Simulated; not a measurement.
# LuRu2Ge2, r2SCAN: a self-consistent calculation at fixed positions

Program: an electronic-structure code (development build), plane waves with its own PAW datasets. The cell is a known structure type with other elements put in, at an estimated volume. It was generated, and needn't be a real material.

## Input

Lengths are in Å, energies in eV and positions fractional. Keys for the starting density, mixing and convergence are left out.

```yaml
crystal:
  lattice:
    - [0.0, 4.175549, 0.0]
    - [4.175549, 0.0, 0.0]
    - [2.087775, 2.087775, -4.867665]
  atoms:
    - { symbol: Lu, position: [0.0, 0.0, 0.0] }
    - { symbol: Ru, position: [0.75, 0.25, 0.5] }
    - { symbol: Ru, position: [0.25, 0.75, 0.5] }
    - { symbol: Ge, position: [0.375, 0.375, 0.25] }
    - { symbol: Ge, position: [0.625, 0.625, 0.75] }
kpoints:
  mp_grid: { grid: [5, 5, 4], shift: [0.0, 0.0, 0.0] }
magnetization:
  spin_polarized: false
scf:
  occupations: { method: fermi_dirac, width: 0.0335 }
  lower_state_search: "off"
hamiltonian:
  pseudopotentials: { kind: paw }
  xc: r2scan
basis:
  ecutwfc: 500
```

## Result

- Free energy: -35134.1021 eV per cell, -7026.8204 eV per atom (its zero depends on the PAW datasets)
- Energy extrapolated to zero smearing: -35134.0982 eV per cell
- Valence electrons: 85
- k-points at the start of the run: 33
- Spin: not polarised

Electrons near each atom are the smooth valence density's integral over a sphere (radii in Å: Lu 1.40, Ru 1.40, Ge 1.40). The spheres may overlap, only waves up to 11 Å⁻¹ are summed, and the values aren't ionic charges.

| Atom | Electrons |
|---|---|
| Lu 1 | 22.77 |
| Ru 2 | 15.49 |
| Ru 3 | 15.49 |
| Ge 4 | 13.64 |
| Ge 5 | 13.64 |

Long-wave Fourier components of the smooth valence density, as its integral over the cell times exp(-iG·r), in electrons:

| h k l | d, Å | Re | Im |
|---|---|---|---|
| 0 0 1 | 4.868 | -5.20 | 0.00 |
| 0 1 0 | 3.837 | 3.90 | 0.00 |
| 1 0 0 | 3.837 | 3.90 | 0.00 |
| 0 1 1 | 3.837 | 3.90 | 0.00 |
| 1 0 1 | 3.837 | 3.90 | 0.00 |
| 1 -1 0 | 2.953 | 17.1 | 0.00 |
| 1 1 1 | 2.953 | 17.1 | 0.00 |
| 0 1 2 | 2.562 | 27.9 | 0.00 |
| 0 1 -1 | 2.562 | 27.9 | 0.00 |
| 1 0 2 | 2.562 | 27.9 | 0.00 |
| 1 0 -1 | 2.562 | 27.9 | 0.00 |
| 1 1 0 | 2.525 | 31.5 | 0.00 |
| 1 1 2 | 2.525 | 31.4 | 0.00 |
| 1 -1 1 | 2.525 | 31.5 | 0.00 |

This state isn't known to be the ground state.
